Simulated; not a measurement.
# Fe, PBE: a self-consistent calculation at fixed positions

Program: an electronic-structure code (development build), plane waves with its own PAW datasets. The system is an isolated atom, molecule or cluster in a periodic box.

## Input

Lengths are in Å, energies in eV and positions fractional. Keys for the starting density, mixing and convergence are left out.

```yaml
crystal:
  lattice:
    - [7.346755, 0.0, 0.0]
    - [0.0, 8.695115, 0.0]
    - [0.0, 0.0, 7.122056]
  atoms:
    - { symbol: Fe, position: [0.843302, 0.689107, 0.287024] }
kpoints:
  mp_grid: { grid: [1, 1, 1], shift: [0.0, 0.0, 0.0] }
magnetization:
  spin_polarized: false
scf:
  occupations: { method: fermi_dirac }
  lower_state_search: "off"
hamiltonian:
  pseudopotentials: { kind: paw }
  xc: pbe
basis:
  ecutwfc: 420
```

## Result

- Free energy: -4473.0750 eV per cell, -4473.0750 eV per atom (its zero depends on the PAW datasets)
- Energy extrapolated to zero smearing: -4472.6940 eV per cell
- Valence electrons: 16
- k-points at the start of the run: 1
- Spin: not polarised

Electrons near each atom are the smooth valence density's integral over a sphere (radii in Å: Fe 1.40). The spheres may overlap, only waves up to 11 Å⁻¹ are summed, and the values aren't ionic charges.

| Atom | Electrons |
|---|---|
| Fe 1 | 14.77 |

Long-wave Fourier components of the smooth valence density, as its integral over the cell times exp(-iG·r), in electrons:

| h k l | d, Å | Re | Im |
|---|---|---|---|
| 0 1 0 | 8.695 | -5.66 | 14.1 |
| 1 0 0 | 7.347 | 8.22 | 12.4 |
| 0 0 1 | 7.122 | -3.41 | -14.4 |
| 1 1 0 | 5.612 | -13.9 | 2.87 |
| 1 -1 0 | 5.612 | 8.05 | -11.7 |
| 0 1 1 | 5.510 | 14.0 | 2.11 |
| 0 1 -1 | 5.510 | -11.6 | -8.17 |
| 1 0 1 | 5.114 | 9.50 | -10.2 |
| 1 0 -1 | 5.114 | -13.0 | 4.82 |
| 1 1 1 | 4.408 | 5.64 | 12.1 |
| 1 1 -1 | 4.408 | 0.39 | -13.4 |
| 1 -1 1 | 4.408 | -12.5 | -4.82 |
| 1 -1 -1 | 4.408 | 8.97 | 9.90 |
| 0 2 0 | 4.348 | -9.61 | -9.23 |

This state isn't known to be the ground state.
